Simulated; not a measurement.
# Yb4Au2Sb4O2, PBE: a self-consistent calculation at fixed positions

Program: an electronic-structure code (development build), plane waves with its own PAW datasets. The cell is a known structure type with other elements put in, then strained and with its atoms displaced. It was generated, and needn't be a real material.

## Input

Lengths are in Å, energies in eV and positions fractional. Keys for the starting density, mixing and convergence are left out.

```yaml
crystal:
  lattice:
    - [-0.001481, 4.335677, 0.000617]
    - [7.716461, -2.170472, -0.015098]
    - [-1.031811, 2.167099, -7.66335]
  atoms:
    - { symbol: Yb, position: [0.125738, 0.958162, 0.684273] }
    - { symbol: Yb, position: [0.877799, 0.043062, 0.309537] }
    - { symbol: Yb, position: [0.161668, 0.620585, 0.264994] }
    - { symbol: Yb, position: [0.824298, 0.384486, 0.739309] }
    - { symbol: Au, position: [0.421242, 0.705937, 0.874269] }
    - { symbol: Au, position: [0.60367, 0.303213, 0.117696] }
    - { symbol: Sb, position: [0.141215, 0.270166, 0.969396] }
    - { symbol: Sb, position: [0.873677, 0.721076, 0.025984] }
    - { symbol: Sb, position: [0.558951, 0.629896, 0.536097] }
    - { symbol: Sb, position: [0.449313, 0.356069, 0.457012] }
    - { symbol: O, position: [0.2764, 0.925455, 0.372467] }
    - { symbol: O, position: [0.713513, 0.080882, 0.631369] }
kpoints:
  mp_grid: { grid: [5, 3, 3], shift: [0.0, 0.0, 0.0] }
magnetization:
  spin_polarized: false
scf:
  occupations: { method: fermi_dirac }
  lower_state_search: "off"
hamiltonian:
  pseudopotentials: { kind: paw }
  xc: pbe
basis:
  ecutwfc: 420
```

## Result

- Free energy: -108555.5890 eV per cell, -9046.2991 eV per atom (its zero depends on the PAW datasets)
- Energy extrapolated to zero smearing: -108555.3249 eV per cell
- Valence electrons: 206
- k-points at the start of the run: 23
- Spin: not polarised

Electrons near each atom are the smooth valence density's integral over a sphere (radii in Å: Yb 1.40, Au 1.40, Sb 1.40, O 0.95). The spheres may overlap, only waves up to 11 Å⁻¹ are summed, and the values aren't ionic charges.

| Atom | Electrons |
|---|---|
| Yb 1 | 21.97 |
| Yb 2 | 21.96 |
| Yb 3 | 22.12 |
| Yb 4 | 22.12 |
| Au 5 | 18.18 |
| Au 6 | 18.21 |
| Sb 7 | 13.53 |
| Sb 8 | 13.52 |
| Sb 9 | 13.81 |
| Sb 10 | 13.80 |
| O 11 | 5.60 |
| O 12 | 5.58 |

Long-wave Fourier components of the smooth valence density, as its integral over the cell times exp(-iG·r), in electrons:

| h k l | d, Å | Re | Im |
|---|---|---|---|
| 0 0 1 | 7.666 | -2.90 | 0.28 |
| 0 1 0 | 7.649 | -12.0 | -0.44 |
| 0 1 -1 | 5.810 | -15.1 | -0.17 |
| 0 1 1 | 5.090 | -14.4 | -0.35 |
| 1 -1 1 | 4.062 | 1.21 | 1.91 |
| 1 0 0 | 4.062 | 13.4 | 2.22 |
| 1 -1 0 | 3.990 | 1.51 | -4.63 |
| 1 0 1 | 3.988 | 2.40 | -1.36 |
| 0 0 2 | 3.833 | -23.7 | 1.45 |
| 0 2 0 | 3.824 | -5.22 | -0.68 |
| 0 1 -2 | 3.623 | -0.66 | -0.30 |
| 0 2 -1 | 3.617 | -15.7 | 0.82 |
| 1 0 -1 | 3.290 | 9.34 | 4.04 |
| 1 -1 2 | 3.290 | 5.77 | -0.63 |

This state isn't known to be the ground state.
